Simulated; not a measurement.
# Yb2Cs2S6Zn2, PBE: a self-consistent calculation at fixed positions

Program: an electronic-structure code (development build), plane waves with its own PAW datasets. The cell is a known structure type with other elements put in, then strained and with its atoms displaced. It was generated, and needn't be a real material.

## Input

Lengths are in Å, energies in eV and positions fractional. Keys for the starting density, mixing and convergence are left out.

```yaml
crystal:
  lattice:
    - [4.006545, 0.083943, 0.033812]
    - [1.841086, -7.358022, -0.065303]
    - [-0.089441, -0.112554, -10.436408]
  atoms:
    - { symbol: Yb, position: [0.96779, 0.995476, 0.009882] }
    - { symbol: Yb, position: [0.008509, 0.975512, 0.508981] }
    - { symbol: Cs, position: [0.729916, 0.522188, 0.743125] }
    - { symbol: Cs, position: [0.222524, 0.49873, 0.251304] }
    - { symbol: S, position: [0.354313, 0.255131, 0.955433] }
    - { symbol: S, position: [0.647622, 0.763621, 0.448656] }
    - { symbol: S, position: [0.556447, 0.765743, 0.05216] }
    - { symbol: S, position: [0.388419, 0.246161, 0.548896] }
    - { symbol: S, position: [0.02866, 0.887395, 0.760801] }
    - { symbol: S, position: [0.96322, 0.089356, 0.234311] }
    - { symbol: Zn, position: [0.452243, 0.060748, 0.756494] }
    - { symbol: Zn, position: [0.460081, 0.937248, 0.253328] }
kpoints:
  mp_grid: { grid: [5, 3, 2], shift: [0.5, 0.5, 0.0] }
magnetization:
  spin_polarized: false
scf:
  occupations: { method: fermi_dirac }
  lower_state_search: "off"
hamiltonian:
  pseudopotentials: { kind: paw }
  xc: pbe
basis:
  ecutwfc: 420
```

## Result

- Free energy: -50996.7133 eV per cell, -4249.7261 eV per atom (its zero depends on the PAW datasets)
- Energy extrapolated to zero smearing: -50996.4828 eV per cell
- Valence electrons: 126
- k-points at the start of the run: 16
- Spin: not polarised

Electrons near each atom are the smooth valence density's integral over a sphere (radii in Å: Yb 1.40, Cs 1.40, S 1.32, Zn 1.40). The spheres may overlap, only waves up to 11 Å⁻¹ are summed, and the values aren't ionic charges.

| Atom | Electrons |
|---|---|
| Yb 1 | 22.12 |
| Yb 2 | 22.04 |
| Cs 3 | 6.70 |
| Cs 4 | 6.70 |
| S 5 | 5.24 |
| S 6 | 5.41 |
| S 7 | 5.36 |
| S 8 | 5.24 |
| S 9 | 5.43 |
| S 10 | 5.59 |
| Zn 11 | 11.25 |
| Zn 12 | 11.57 |

Long-wave Fourier components of the smooth valence density, as its integral over the cell times exp(-iG·r), in electrons:

| h k l | d, Å | Re | Im |
|---|---|---|---|
| 0 0 1 | 10.434 | 0.80 | -0.46 |
| 0 1 0 | 7.394 | 59.4 | 5.63 |
| 0 1 1 | 6.094 | 8.53 | -3.78 |
| 0 1 -1 | 5.973 | -6.03 | -2.24 |
| 0 0 2 | 5.217 | 14.4 | -4.57 |
| 0 1 2 | 4.306 | 23.9 | -1.67 |
| 0 1 -2 | 4.220 | 24.4 | 5.41 |
| 1 0 0 | 3.906 | 15.3 | -3.27 |
| 1 1 0 | 3.823 | 15.2 | 1.58 |
| 0 2 0 | 3.697 | 45.0 | 7.33 |
| 1 0 -1 | 3.685 | 2.88 | 3.22 |
| 1 0 1 | 3.633 | -3.87 | 1.52 |
| 1 1 -1 | 3.602 | 4.80 | 2.50 |
| 1 1 1 | 3.578 | -2.94 | -0.48 |

This state isn't known to be the ground state.
